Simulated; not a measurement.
# B8Os6Sc2, PBE: a self-consistent calculation at fixed positions

Program: an electronic-structure code (development build), plane waves with its own PAW datasets. The cell is strained, with displaced atoms. It was generated, and needn't be a real material.

## Input

Lengths are in Å, energies in eV and positions fractional. Keys for the starting density, mixing and convergence are left out.

```yaml
crystal:
  lattice:
    - [2.915613, -0.00115, 0.000949]
    - [1.460106, -5.827469, 0.002881]
    - [-0.00316, 0.004006, -9.712436]
  atoms:
    - { symbol: B, position: [0.683494, 0.686325, 0.763105] }
    - { symbol: B, position: [0.332038, 0.308647, 0.235023] }
    - { symbol: Os, position: [0.227172, 0.568422, 0.403528] }
    - { symbol: Os, position: [0.722047, 0.416593, 0.880093] }
    - { symbol: Os, position: [0.825619, 0.384591, 0.606944] }
    - { symbol: Os, position: [0.173674, 0.600702, 0.090658] }
    - { symbol: B, position: [0.375505, 0.275217, 0.761764] }
    - { symbol: B, position: [0.600678, 0.731455, 0.247622] }
    - { symbol: Sc, position: [0.426354, 0.011162, 0.976089] }
    - { symbol: Sc, position: [0.542522, 0.031295, 0.501461] }
    - { symbol: B, position: [0.166282, 0.737134, 0.872472] }
    - { symbol: B, position: [0.864363, 0.316428, 0.405035] }
    - { symbol: B, position: [0.804293, 0.330209, 0.110297] }
    - { symbol: B, position: [0.231308, 0.677873, 0.626202] }
    - { symbol: Os, position: [0.04829, 0.975772, 0.761703] }
    - { symbol: Os, position: [0.965087, 0.030873, 0.263827] }
kpoints:
  mp_grid: { grid: [6, 3, 2], shift: [0.5, 0.5, 0.0] }
magnetization:
  spin_polarized: false
scf:
  occupations: { method: fermi_dirac }
  lower_state_search: "off"
hamiltonian:
  pseudopotentials: { kind: paw }
  xc: pbe
basis:
  ecutwfc: 420
```

## Result

- Free energy: -73827.0468 eV per cell, -4614.1904 eV per atom (its zero depends on the PAW datasets)
- Energy extrapolated to zero smearing: -73826.9978 eV per cell
- Valence electrons: 142
- k-points at the start of the run: 18
- Spin: not polarised

Electrons near each atom are the smooth valence density's integral over a sphere (radii in Å: B 1.15, Os 1.40, Sc 1.40). The spheres may overlap, only waves up to 11 Å⁻¹ are summed, and the values aren't ionic charges.

| Atom | Electrons |
|---|---|
| B 1 | 3.69 |
| B 2 | 3.29 |
| Os 3 | 15.41 |
| Os 4 | 15.79 |
| Os 5 | 15.65 |
| Os 6 | 15.35 |
| B 7 | 3.77 |
| B 8 | 3.06 |
| Sc 9 | 10.16 |
| Sc 10 | 10.02 |
| B 11 | 4.06 |
| B 12 | 3.69 |
| B 13 | 3.27 |
| B 14 | 3.16 |
| Os 15 | 15.92 |
| Os 16 | 15.31 |

Long-wave Fourier components of the smooth valence density, as its integral over the cell times exp(-iG·r), in electrons:

| h k l | d, Å | Re | Im |
|---|---|---|---|
| 0 0 1 | 9.712 | -0.26 | 5.25 |
| 0 1 0 | 5.827 | -6.00 | -4.95 |
| 0 1 -1 | 4.998 | -6.84 | 5.36 |
| 0 1 1 | 4.995 | 7.82 | 6.01 |
| 0 0 2 | 4.856 | -2.36 | 7.34 |
| 0 1 -2 | 3.732 | -14.8 | -3.83 |
| 0 1 2 | 3.729 | -15.2 | 3.39 |
| 0 0 3 | 3.237 | -3.07 | -0.54 |
| 0 2 0 | 2.913 | 34.1 | -1.63 |
| 0 1 -3 | 2.831 | -15.0 | -5.36 |
| 0 1 3 | 2.829 | 17.0 | 7.23 |
| 1 1 0 | 2.829 | 18.1 | 0.37 |
| 1 0 0 | 2.828 | 11.9 | -2.14 |
| 0 2 -1 | 2.791 | 20.4 | 0.24 |

This state isn't known to be the ground state.
